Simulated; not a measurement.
# O6Cr2, a composed functional: a self-consistent calculation at fixed positions

Program: an electronic-structure code (development build), plane waves with its own PAW datasets. The cell is strained, with displaced atoms. It was generated, and needn't be a real material.

## Input

Lengths are in Å, energies in eV and positions fractional. Keys for the starting density, mixing and convergence are left out.

```yaml
crystal:
  lattice:
    - [2.52482609, 4.66759016, -0.02221784]
    - [2.2949854, -4.53895781, 0.01627613]
    - [0.00712533, 0.02583509, -5.97233961]
  atoms:
    - { symbol: O, position: [0.13442587, 0.44865699, 0.74961034] }
    - { symbol: O, position: [0.45114519, 0.12732966, 0.2532784] }
    - { symbol: Cr, position: [0.90324258, 0.09172492, 0.74698664] }
    - { symbol: Cr, position: [0.10676118, 0.91081157, 0.24742322] }
    - { symbol: O, position: [0.88162762, 0.8731932, 0.00607626] }
    - { symbol: O, position: [0.88115673, 0.89146369, 0.49685533] }
    - { symbol: O, position: [0.64507847, 0.18921797, 0.74821198] }
    - { symbol: O, position: [0.22285209, 0.66971507, 0.25693122] }
kpoints:
  mp_grid: { grid: [4, 4, 3], shift: [0.0, 0.5, 0.5] }
magnetization:
  spin_polarized: false
scf:
  occupations: { method: fermi_dirac }
  lower_state_search: "off"
hamiltonian:
  pseudopotentials: { kind: paw }
  xc: { exchange: rpbe, correlation: none }
basis:
  ecutwfc: 420
```

## Result

- Free energy: -10072.5555 eV per cell, -1259.0694 eV per atom (its zero depends on the PAW datasets)
- Energy extrapolated to zero smearing: -10072.5379 eV per cell
- Valence electrons: 64
- k-points at the start of the run: 24
- Spin: not polarised

Electrons near each atom are the smooth valence density's integral over a sphere (radii in Å: O 0.95, Cr 1.40). The spheres may overlap, only waves up to 11 Å⁻¹ are summed, and the values aren't ionic charges.

| Atom | Electrons |
|---|---|
| O 1 | 5.77 |
| O 2 | 5.77 |
| Cr 3 | 16.06 |
| Cr 4 | 16.08 |
| O 5 | 5.63 |
| O 6 | 5.66 |
| O 7 | 5.52 |
| O 8 | 5.58 |

Long-wave Fourier components of the smooth valence density, as its integral over the cell times exp(-iG·r), in electrons:

| h k l | d, Å | Re | Im |
|---|---|---|---|
| 0 0 1 | 5.972 | -0.47 | -0.30 |
| 1 -1 0 | 4.598 | 3.97 | 0.33 |
| 1 0 0 | 4.359 | 21.4 | 0.14 |
| 0 1 0 | 4.178 | 23.9 | 1.24 |
| 1 -1 1 | 3.658 | -24.5 | -0.60 |
| 1 -1 -1 | 3.629 | 25.0 | -1.21 |
| 1 0 1 | 3.531 | -18.1 | 4.11 |
| 1 0 -1 | 3.511 | 18.2 | -4.14 |
| 0 1 -1 | 3.427 | -17.9 | 4.51 |
| 0 1 1 | 3.420 | 17.1 | -3.44 |
| 0 0 2 | 2.986 | -26.8 | -0.39 |
| 2 -1 0 | 2.649 | 7.39 | 14.9 |
| 1 -2 0 | 2.528 | 6.36 | -13.8 |
| 1 -1 2 | 2.514 | 12.7 | -0.82 |

This state isn't known to be the ground state.
